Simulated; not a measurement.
# S4GaInCd, r2SCAN: a self-consistent calculation at fixed positions

Program: an electronic-structure code (development build), plane waves with its own PAW datasets. The cell is disordered. It was generated, and needn't be a real material.

## Input

Lengths are in Å, energies in eV and positions fractional. Keys for the starting density, mixing and convergence are left out.

```yaml
crystal:
  lattice:
    - [5.125939, 0.193813, -0.282682]
    - [0.086797, 6.333259, -0.215837]
    - [0.010798, -0.764093, 5.52695]
  atoms:
    - { symbol: S, position: [0.527202, 0.290517, 0.273029] }
    - { symbol: S, position: [0.384467, 0.847041, 0.630179] }
    - { symbol: Ga, position: [0.004484, 0.417159, 0.117704] }
    - { symbol: In, position: [0.903837, 0.601596, 0.637472] }
    - { symbol: Cd, position: [0.437737, 0.322638, 0.767581] }
    - { symbol: S, position: [0.550745, 0.704908, 0.167051] }
    - { symbol: S, position: [0.812826, 0.001076, 0.972622] }
kpoints:
  mp_grid: { grid: [4, 3, 4], shift: [0.5, 0.5, 0.5] }
magnetization:
  spin_polarized: false
scf:
  occupations: { method: fermi_dirac }
  lower_state_search: "off"
hamiltonian:
  pseudopotentials: { kind: paw }
  xc: r2scan
basis:
  ecutwfc: 500
```

## Result

- Free energy: -21290.7354 eV per cell, -3041.5336 eV per atom (its zero depends on the PAW datasets)
- Energy extrapolated to zero smearing: -21290.6522 eV per cell
- Valence electrons: 70
- k-points at the start of the run: 24
- Spin: not polarised

Electrons near each atom are the smooth valence density's integral over a sphere (radii in Å: S 1.32, Ga 1.40, In 1.40, Cd 1.40). The spheres may overlap, only waves up to 11 Å⁻¹ are summed, and the values aren't ionic charges.

| Atom | Electrons |
|---|---|
| S 1 | 5.07 |
| S 2 | 4.98 |
| Ga 3 | 11.62 |
| In 4 | 11.24 |
| Cd 5 | 18.50 |
| S 6 | 4.93 |
| S 7 | 5.01 |

Long-wave Fourier components of the smooth valence density, as the integral over the cell of the density times exp(-iG·r), in electrons:

| h k l | d, Å | Re | Im |
|---|---|---|---|
| 0 1 0 | 6.239 | -21.7 | -11.2 |
| 0 0 1 | 5.491 | 6.39 | 13.3 |
| 1 0 0 | 5.124 | -6.41 | 2.35 |
| 0 1 -1 | 4.515 | -4.06 | -6.69 |
| 1 1 0 | 4.048 | -13.9 | 10.5 |
| 1 -1 0 | 3.877 | 0.17 | -9.96 |
| 1 0 -1 | 3.842 | -1.34 | 11.8 |
| 0 1 1 | 3.816 | 2.80 | -10.9 |
| 1 0 1 | 3.657 | 7.41 | -9.59 |
| 1 1 -1 | 3.517 | 16.0 | 1.60 |
| 1 -1 1 | 3.272 | 17.3 | 21.7 |
| 0 2 0 | 3.119 | -4.23 | 13.8 |
| 1 -1 -1 | 3.071 | -15.4 | 0.51 |
| 1 1 1 | 3.050 | -15.2 | 0.59 |

This state isn't known to be the ground state.
